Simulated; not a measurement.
# Cd2Au2S4Cs2, revPBE: a self-consistent calculation at fixed positions

Program: an electronic-structure code (development build), plane waves with its own PAW datasets. The cell is strained, with displaced atoms. It was generated, and needn't be a real material.

## Input

Lengths are in Å, energies in eV and positions fractional. Keys for the starting density, mixing and convergence are left out.

```yaml
crystal:
  lattice:
    - [6.618188, -0.015862, -0.010028]
    - [3.326027, -7.041483, 0.01022]
    - [0.009195, 0.013086, -6.050181]
  atoms:
    - { symbol: Cd, position: [0.783992, 0.992896, 0.482438] }
    - { symbol: Cd, position: [0.275247, 0.005661, 0.500938] }
    - { symbol: Au, position: [0.50587, 0.994171, 0.995197] }
    - { symbol: Au, position: [0.007892, 0.990936, 0.011712] }
    - { symbol: S, position: [0.635294, 0.763127, 0.737235] }
    - { symbol: S, position: [0.931399, 0.193928, 0.709379] }
    - { symbol: S, position: [0.400026, 0.194307, 0.282164] }
    - { symbol: S, position: [0.095536, 0.787919, 0.264844] }
    - { symbol: Cs, position: [0.253871, 0.499229, 0.765558] }
    - { symbol: Cs, position: [0.763888, 0.497789, 0.205967] }
kpoints:
  mp_grid: { grid: [3, 3, 3], shift: [0.5, 0.5, 0.5] }
magnetization:
  spin_polarized: false
scf:
  occupations: { method: methfessel_paxton, width: 0.028 }
  lower_state_search: "off"
hamiltonian:
  pseudopotentials: { kind: paw }
  xc: revpbe
basis:
  ecutwfc: 420
```

## Result

- Free energy: -57819.1918 eV per cell, -5781.9192 eV per atom (its zero depends on the PAW datasets)
- Energy extrapolated to zero smearing: -57819.1918 eV per cell
- Valence electrons: 120
- k-points at the start of the run: 14
- Spin: not polarised

Electrons near each atom are the smooth valence density's integral over a sphere (radii in Å: Cd 1.40, Au 1.40, S 1.32, Cs 1.40). The spheres may overlap, only waves up to 11 Å⁻¹ are summed, and the values aren't ionic charges.

| Atom | Electrons |
|---|---|
| Cd 1 | 18.77 |
| Cd 2 | 18.80 |
| Au 3 | 18.08 |
| Au 4 | 18.16 |
| S 5 | 5.41 |
| S 6 | 5.45 |
| S 7 | 5.54 |
| S 8 | 5.70 |
| Cs 9 | 6.70 |
| Cs 10 | 6.70 |

Long-wave Fourier components of the smooth valence density, as its integral over the cell times exp(-iG·r), in electrons:

| h k l | d, Å | Re | Im |
|---|---|---|---|
| 0 1 0 | 7.033 | 62.3 | 2.17 |
| 0 0 1 | 6.050 | -2.83 | -2.39 |
| 1 1 0 | 6.000 | -1.74 | -0.19 |
| 1 0 0 | 5.977 | 2.68 | -0.30 |
| 0 1 -1 | 4.596 | -5.12 | 5.61 |
| 0 1 1 | 4.577 | -5.31 | -0.87 |
| 1 1 1 | 4.262 | 2.53 | -2.12 |
| 1 0 1 | 4.262 | 0.94 | -0.73 |
| 1 1 -1 | 4.258 | -2.12 | 1.07 |
| 1 0 -1 | 4.242 | -3.23 | 2.65 |
| 1 2 0 | 3.835 | -1.89 | 1.02 |
| 1 -1 0 | 3.817 | 3.66 | -1.49 |
| 0 2 0 | 3.517 | 52.1 | 0.62 |
| 2 1 0 | 3.309 | 17.8 | 7.34 |

This state isn't known to be the ground state.
